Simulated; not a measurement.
# CrSe2Li, PBEsol: a self-consistent calculation at fixed positions

Program: an electronic-structure code (development build), plane waves with its own PAW datasets. The cell is a known structure type with other elements put in, then strained and with its atoms displaced. It was generated, and needn't be a real material.

## Input

Lengths are in Å, energies in eV and positions fractional. Keys for the starting density, mixing and convergence are left out.

```yaml
crystal:
  lattice:
    - [1.680369, 3.215669, -0.113165]
    - [-1.782551, 3.274664, -0.039544]
    - [-0.128241, -0.153577, 6.212356]
  atoms:
    - { symbol: Cr, position: [0.953629, 0.995027, 0.002053] }
    - { symbol: Se, position: [0.309665, 0.329314, 0.193801] }
    - { symbol: Se, position: [0.689582, 0.656188, 0.772307] }
    - { symbol: Li, position: [0.074535, 0.02731, 0.484604] }
kpoints:
  mp_grid: { grid: [6, 6, 3], shift: [0.5, 0.5, 0.5] }
magnetization:
  spin_polarized: false
scf:
  occupations: { method: fermi_dirac }
  lower_state_search: "off"
hamiltonian:
  pseudopotentials: { kind: paw }
  xc: pbesol
basis:
  ecutwfc: 420
```

## Result

- Free energy: -14402.6301 eV per cell, -3600.6575 eV per atom (its zero depends on the PAW datasets)
- Energy extrapolated to zero smearing: -14402.5473 eV per cell
- Valence electrons: 49
- k-points at the start of the run: 54
- Spin: not polarised

Electrons near each atom are the smooth valence density's integral over a sphere (radii in Å: Cr 1.40, Se 1.40, Li 1.40). The spheres may overlap, only waves up to 11 Å⁻¹ are summed, and the values aren't ionic charges.

| Atom | Electrons |
|---|---|
| Cr 1 | 13.64 |
| Se 2 | 15.26 |
| Se 3 | 15.13 |
| Li 4 | 2.73 |

Long-wave Fourier components of the smooth valence density, as its integral over the cell times exp(-iG·r), in electrons:

| h k l | d, Å | Re | Im |
|---|---|---|---|
| 0 0 1 | 6.203 | 17.0 | 0.36 |
| 1 1 0 | 3.241 | -2.94 | 1.34 |
| 0 0 2 | 3.101 | -7.79 | -4.05 |
| 0 1 0 | 3.096 | -0.06 | -0.55 |
| 1 0 0 | 3.009 | 2.60 | 1.86 |
| 1 1 -1 | 2.932 | -12.3 | 5.48 |
| 1 1 1 | 2.816 | 19.9 | 5.71 |
| 0 1 1 | 2.787 | -12.4 | -2.71 |
| 1 0 -1 | 2.774 | 23.7 | 1.93 |
| 0 1 -1 | 2.754 | 21.5 | -0.01 |
| 1 0 1 | 2.645 | -13.0 | 0.85 |
| 1 1 -2 | 2.298 | 10.9 | 1.00 |
| 1 0 -2 | 2.228 | 21.1 | -1.42 |
| 0 1 2 | 2.208 | 9.68 | 0.30 |

This state isn't known to be the ground state.
